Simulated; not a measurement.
# Sr2O3CoNLi3, r2SCAN +U: a self-consistent calculation at fixed positions

Program: an electronic-structure code (development build), plane waves with its own PAW datasets. The cell is a stack of two films. It was generated, and needn't be a real material.

## Input

Lengths are in Å, energies in eV and positions fractional. Keys for the starting density, mixing and convergence are left out.

```yaml
crystal:
  lattice:
    - [3.630799, -0.015314, -0.02007]
    - [-0.027267, -3.72089, -0.024346]
    - [-0.080801, 0.096453, 14.735161]
  atoms:
    - { symbol: Sr, position: [0.186116, 0.328529, 0.51754] }
    - { symbol: Sr, position: [0.215754, 0.349757, 0.195398] }
    - { symbol: O, position: [0.767285, 0.874681, 0.465823] }
    - { symbol: O, position: [0.619805, 0.861971, 0.238896] }
    - { symbol: Co, position: [0.688172, 0.821264, 0.335736], spin: 3.0 }
    - { symbol: O, position: [0.189243, 0.345311, 0.355394] }
    - { symbol: "N", position: [0.844476, 0.774856, 0.928794] }
    - { symbol: Li, position: [0.905813, 0.241793, 0.952549] }
    - { symbol: Li, position: [0.868335, 0.731221, 0.778692] }
    - { symbol: Li, position: [0.382449, 0.763441, 0.856485] }
kpoints:
  mp_grid: { grid: [5, 5, 2], shift: [0.5, 0.5, 0.5] }
magnetization:
  spin_polarized: true
scf:
  occupations: { method: fermi_dirac, width: 0.0716 }
hamiltonian:
  pseudopotentials: { kind: paw }
  xc: r2scan
  hubbard:
    projectors: all-electron-ortho-atomic
    sites: [{ species: Co, l: d, u_eff: 3.19 }]
basis:
  ecutwfc: 500
```

## Result

- Free energy: -14946.0407 eV per cell, -1494.6041 eV per atom (its zero depends on the PAW datasets)
- Energy extrapolated to zero smearing: -14946.0233 eV per cell
- Valence electrons: 69
- k-points at the start of the run: 25
- Spin: collinear
- Total spin moment of the cell: about 4.1 μB

Electrons near each atom are the smooth valence density's integral over a sphere (radii in Å: Sr 1.40, O 0.95, Co 1.39, N 1.02, Li 1.40). The spheres may overlap, only waves up to 11 Å⁻¹ are summed, and the values aren't ionic charges. The spin moments are the program's own, from other spheres that don't overlap.

| Atom | Electrons | Spin moment, μB |
|---|---|---|
| Sr 1 | 8.07 | 0.00 |
| Sr 2 | 8.11 | 0.00 |
| O 3 | 5.65 | 0.13 |
| O 4 | 6.13 | 0.18 |
| Co 5 | 17.94 | 2.29 |
| O 6 | 5.56 | 0.37 |
| N 7 | 4.61 | 0.32 |
| Li 8 | 3.43 | 0.00 |
| Li 9 | 2.59 | 0.00 |
| Li 10 | 2.96 | 0.01 |

Eigenvalues of the Hubbard occupation matrices (spin up; spin down):

- Co 5 3d: 0.93 0.99 0.99 1.00 1.00; 0.13 0.20 0.22 0.59 1.00

Long-wave Fourier components of the smooth valence density, as its integral over the cell times exp(-iG·r), in electrons:

| h k l | d, Å | Re | Im |
|---|---|---|---|
| 0 0 1 | 14.733 | -14.4 | -26.0 |
| 0 0 2 | 7.367 | -5.35 | 23.2 |
| 0 0 3 | 4.911 | 0.91 | 10.4 |
| 0 1 0 | 3.721 | 4.51 | 11.8 |
| 0 0 4 | 3.683 | 2.34 | -1.43 |
| 1 0 0 | 3.631 | 0.93 | 10.1 |
| 0 1 -1 | 3.619 | -5.51 | 3.61 |
| 0 1 1 | 3.596 | 1.12 | -3.77 |
| 1 0 -1 | 3.534 | -2.76 | -8.38 |
| 1 0 1 | 3.516 | 6.44 | 5.83 |
| 0 1 -2 | 3.339 | 14.0 | -13.9 |
| 0 1 2 | 3.304 | -16.5 | -1.28 |
| 1 0 -2 | 3.271 | 22.9 | -1.00 |
| 1 0 2 | 3.242 | -5.45 | -3.47 |

This state isn't known to be the ground state.
